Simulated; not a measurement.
# Te8Cu4, PBE: a self-consistent calculation at fixed positions

Program: an electronic-structure code (development build), plane waves with its own PAW datasets. The cell is a known structure type with other elements put in, at an estimated volume. It was generated, and needn't be a real material.

## Input

Lengths are in Å, energies in eV and positions fractional. Keys for the starting density, mixing and convergence are left out.

```yaml
crystal:
  lattice:
    - [6.433893, 0.0, 0.0]
    - [0.0, 6.433893, 0.0]
    - [0.0, 0.0, 6.433893]
  atoms:
    - { symbol: Te, position: [0.38, 0.38, 0.38] }
    - { symbol: Te, position: [0.12, 0.62, 0.88] }
    - { symbol: Te, position: [0.88, 0.12, 0.62] }
    - { symbol: Te, position: [0.62, 0.88, 0.12] }
    - { symbol: Te, position: [0.62, 0.62, 0.62] }
    - { symbol: Te, position: [0.88, 0.38, 0.12] }
    - { symbol: Te, position: [0.12, 0.88, 0.38] }
    - { symbol: Te, position: [0.38, 0.12, 0.88] }
    - { symbol: Cu, position: [0.0, 0.0, 0.0] }
    - { symbol: Cu, position: [0.5, 0.0, 0.5] }
    - { symbol: Cu, position: [0.5, 0.5, 0.0] }
    - { symbol: Cu, position: [0.0, 0.5, 0.5] }
kpoints:
  mp_grid: { grid: [3, 3, 3], shift: [0.5, 0.5, 0.5] }
magnetization:
  spin_polarized: false
scf:
  occupations: { method: fermi_dirac }
  lower_state_search: "off"
hamiltonian:
  pseudopotentials: { kind: paw }
  xc: pbe
basis:
  ecutwfc: 420
```

## Result

- Free energy: -82339.6401 eV per cell, -6861.6367 eV per atom (its zero depends on the PAW datasets)
- Energy extrapolated to zero smearing: -82339.5700 eV per cell
- Valence electrons: 204
- k-points at the start of the run: 4
- Spin: not polarised

Electrons near each atom are the smooth valence density's integral over a sphere (radii in Å: Te 1.40, Cu 1.40). The spheres may overlap, only waves up to 11 Å⁻¹ are summed, and the values aren't ionic charges.

| Atom | Electrons |
|---|---|
| Te 1 | 14.18 |
| Te 2 | 14.18 |
| Te 3 | 14.18 |
| Te 4 | 14.18 |
| Te 5 | 14.18 |
| Te 6 | 14.18 |
| Te 7 | 14.18 |
| Te 8 | 14.18 |
| Cu 9 | 18.58 |
| Cu 10 | 18.58 |
| Cu 11 | 18.58 |
| Cu 12 | 18.58 |

Long-wave Fourier components of the smooth valence density, as its integral over the cell times exp(-iG·r), in electrons:

| h k l | d, Å | Re | Im |
|---|---|---|---|
| 1 1 1 | 3.715 | 29.2 | 0.00 |
| 1 1 -1 | 3.715 | 29.2 | 0.00 |
| 1 -1 1 | 3.715 | 29.2 | 0.00 |
| 1 -1 -1 | 3.715 | 29.2 | 0.00 |
| 0 0 2 | 3.217 | 65.0 | 0.00 |
| 0 2 0 | 3.217 | 65.0 | 0.00 |
| 2 0 0 | 3.217 | 65.0 | 0.00 |
| 0 2 1 | 2.877 | 49.3 | 0.00 |
| 0 2 -1 | 2.877 | -49.3 | 0.00 |
| 1 0 2 | 2.877 | 49.3 | 0.00 |
| 1 0 -2 | 2.877 | -49.3 | 0.00 |
| 2 1 0 | 2.877 | 49.3 | 0.00 |
| 2 -1 0 | 2.877 | -49.3 | 0.00 |
| 1 1 2 | 2.627 | -32.9 | 0.00 |

This state isn't known to be the ground state.
